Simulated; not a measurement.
# Nd8Tl4, PBE: a self-consistent calculation at fixed positions

Program: an electronic-structure code (development build), plane waves with its own PAW datasets. The cell matches entry 1538925 of the Crystallography Open Database, at 1.026 times its volume per atom.

## Input

Lengths are in Å, energies in eV and positions fractional. Keys for the starting density, mixing and convergence are left out.

```yaml
crystal:
  lattice:
    - [11.09032709, 0.0, 0.0]
    - [-2.77258177, 4.80225485, 0.0]
    - [0.0, 0.0, 6.89766706]
  atoms:
    - { symbol: Nd, position: [0.16665, 0.6667, 0.75], spin: 3.0 }
    - { symbol: Nd, position: [0.66665, 0.6667, 0.75], spin: 3.0 }
    - { symbol: Nd, position: [0.3333, 0.3333, 0.25], spin: 3.0 }
    - { symbol: Nd, position: [0.8333, 0.3333, 0.25], spin: 3.0 }
    - { symbol: Tl, position: [0.16665, 0.6667, 0.25], spin: 0.0 }
    - { symbol: Tl, position: [0.66665, 0.6667, 0.25], spin: 0.0 }
    - { symbol: Tl, position: [0.3333, 0.3333, 0.75], spin: 0.0 }
    - { symbol: Tl, position: [0.8333, 0.3333, 0.75], spin: 0.0 }
    - { symbol: Nd, position: [0.0, 0.0, 0.0], spin: 3.0 }
    - { symbol: Nd, position: [0.5, 0.0, 0.0], spin: 3.0 }
    - { symbol: Nd, position: [0.0, 0.0, 0.5], spin: 3.0 }
    - { symbol: Nd, position: [0.5, 0.0, 0.5], spin: 3.0 }
kpoints:
  mp_grid: { grid: [2, 4, 3], shift: [0.5, 0.0, 0.5] }
magnetization:
  spin_polarized: true
scf:
  occupations: { method: fermi_dirac }
hamiltonian:
  pseudopotentials: { kind: paw }
  xc: pbe
basis:
  ecutwfc: 420
```

## Result

- Free energy: -104428.3370 eV per cell, -8702.3614 eV per atom (its zero depends on the PAW datasets)
- Energy extrapolated to zero smearing: -104427.6881 eV per cell
- Valence electrons: 164
- k-points at the start of the run: 12 (the crystal's symmetry wasn't imposed)
- Spin: collinear
- Total spin moment of the cell: about 29.9 μB

Electrons near each atom are the smooth valence density's integral over a sphere (radii in Å: Nd 1.40, Tl 1.40). The spheres may overlap, only waves up to 11 Å⁻¹ are summed, and the values aren't ionic charges. The spin moments are the program's own, from other spheres that don't overlap.

| Atom | Electrons | Spin moment, μB |
|---|---|---|
| Nd 1 | 11.60 | 3.44 |
| Nd 2 | 11.60 | 3.44 |
| Nd 3 | 11.60 | 3.44 |
| Nd 4 | 11.60 | 3.44 |
| Tl 5 | 11.43 | -0.04 |
| Tl 6 | 11.43 | -0.04 |
| Tl 7 | 11.43 | -0.04 |
| Tl 8 | 11.43 | -0.04 |
| Nd 9 | 11.59 | 3.64 |
| Nd 10 | 11.59 | 3.64 |
| Nd 11 | 11.59 | 3.64 |
| Nd 12 | 11.59 | 3.64 |

Long-wave Fourier components of the smooth valence density, as its integral over the cell times exp(-iG·r), in electrons:

| h k l | d, Å | Re | Im |
|---|---|---|---|
| 0 1 0 | 4.802 | 0.03 | 0.00 |
| 2 0 0 | 4.802 | 0.02 | -0.01 |
| 0 1 1 | 3.941 | 0.68 | 0.00 |
| 0 1 -1 | 3.941 | -0.68 | 0.00 |
| 2 0 1 | 3.941 | -0.67 | 0.00 |
| 2 0 -1 | 3.941 | 0.67 | 0.00 |
| 2 -1 1 | 3.941 | 0.68 | 0.00 |
| 2 -1 -1 | 3.941 | -0.68 | 0.00 |
| 0 0 2 | 3.449 | -32.0 | 0.00 |
| 0 1 2 | 2.801 | 48.7 | 0.00 |
| 0 1 -2 | 2.801 | 48.7 | 0.00 |
| 2 0 2 | 2.801 | 48.7 | 0.01 |
| 2 0 -2 | 2.801 | 48.7 | 0.01 |
| 2 -1 2 | 2.801 | 48.7 | 0.01 |

A later search on this cell and these settings reached a state 2.5 meV per atom lower, so the state above isn't the ground state. An open f shell has many self-consistent states, and a run often ends in a higher one.
